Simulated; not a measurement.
# LiBiAs6, PBE0: a self-consistent calculation at fixed positions

Program: an electronic-structure code (development build), plane waves with its own PAW datasets. The cell is a known structure type with other elements put in, at an estimated volume. It was generated, and needn't be a real material.

## Input

Lengths are in Å, energies in eV and positions fractional. Keys for the starting density, mixing and convergence are left out.

```yaml
crystal:
  lattice:
    - [6.008023, 0.0, 0.0]
    - [-3.004011, 5.203103, 0.0]
    - [0.0, -3.468732, 5.407719]
  atoms:
    - { symbol: Li, position: [0.5, 0.0, 0.5] }
    - { symbol: Bi, position: [0.0, 0.0, 0.0] }
    - { symbol: As, position: [0.399, 0.214, 0.24] }
    - { symbol: As, position: [0.026, 0.425, 0.24] }
    - { symbol: As, position: [0.815, 0.841, 0.24] }
    - { symbol: As, position: [0.601, 0.786, 0.76] }
    - { symbol: As, position: [0.974, 0.575, 0.76] }
    - { symbol: As, position: [0.185, 0.159, 0.76] }
kpoints:
  mp_grid: { grid: [2, 3, 2], shift: [0, 0, 0] }
magnetization:
  spin_polarized: false
scf:
  occupations: { method: fermi_dirac }
hamiltonian:
  pseudopotentials: { kind: paw }
  xc: pbe0
basis:
  ecutwfc: 420
```

## Result

The hybrid ran on the mesh above. Its free energy and density were then corrected to a 4×4×4 mesh, by adding the change that a PBE run showed between the two meshes.

- Free energy: -41725.3955 eV per cell, -5215.6744 eV per atom (its zero depends on the PAW datasets)
- Valence electrons: 108
- k-points at the start of the run: 8
- Spin: not polarised

Electrons near each atom are the smooth valence density's integral over a sphere (radii in Å: Li 1.40, Bi 1.40, As 1.40). The spheres may overlap, only waves up to 11 Å⁻¹ are summed, and the values aren't ionic charges.

| Atom | Electrons |
|---|---|
| Li 1 | 2.64 |
| Bi 2 | 14.61 |
| As 3 | 14.20 |
| As 4 | 14.19 |
| As 5 | 14.19 |
| As 6 | 14.20 |
| As 7 | 14.19 |
| As 8 | 14.19 |

Long-wave Fourier components of the smooth valence density, as its integral over the cell times exp(-iG·r), in electrons:

| h k l | d, Å | Re | Im |
|---|---|---|---|
| 0 0 1 | 5.408 | 14.4 | 0.00 |
| 1 -1 0 | 4.955 | 23.7 | 0.00 |
| 0 1 -1 | 4.955 | 23.7 | 0.00 |
| 1 0 0 | 4.955 | 23.7 | 0.00 |
| 0 1 0 | 4.380 | 9.79 | 0.00 |
| 1 -1 1 | 4.380 | 9.80 | 0.00 |
| 1 0 -1 | 4.380 | 9.81 | 0.00 |
| 0 1 -2 | 3.199 | 14.3 | 0.00 |
| 1 0 1 | 3.199 | 14.3 | 0.00 |
| 1 -1 -1 | 3.199 | 14.3 | 0.00 |
| 1 1 -1 | 3.004 | -16.7 | 0.00 |
| 1 -2 1 | 3.004 | -16.7 | 0.00 |
| 2 -1 0 | 3.004 | -16.8 | 0.00 |
| 0 1 1 | 2.753 | -5.92 | 0.00 |

This state isn't known to be the ground state.
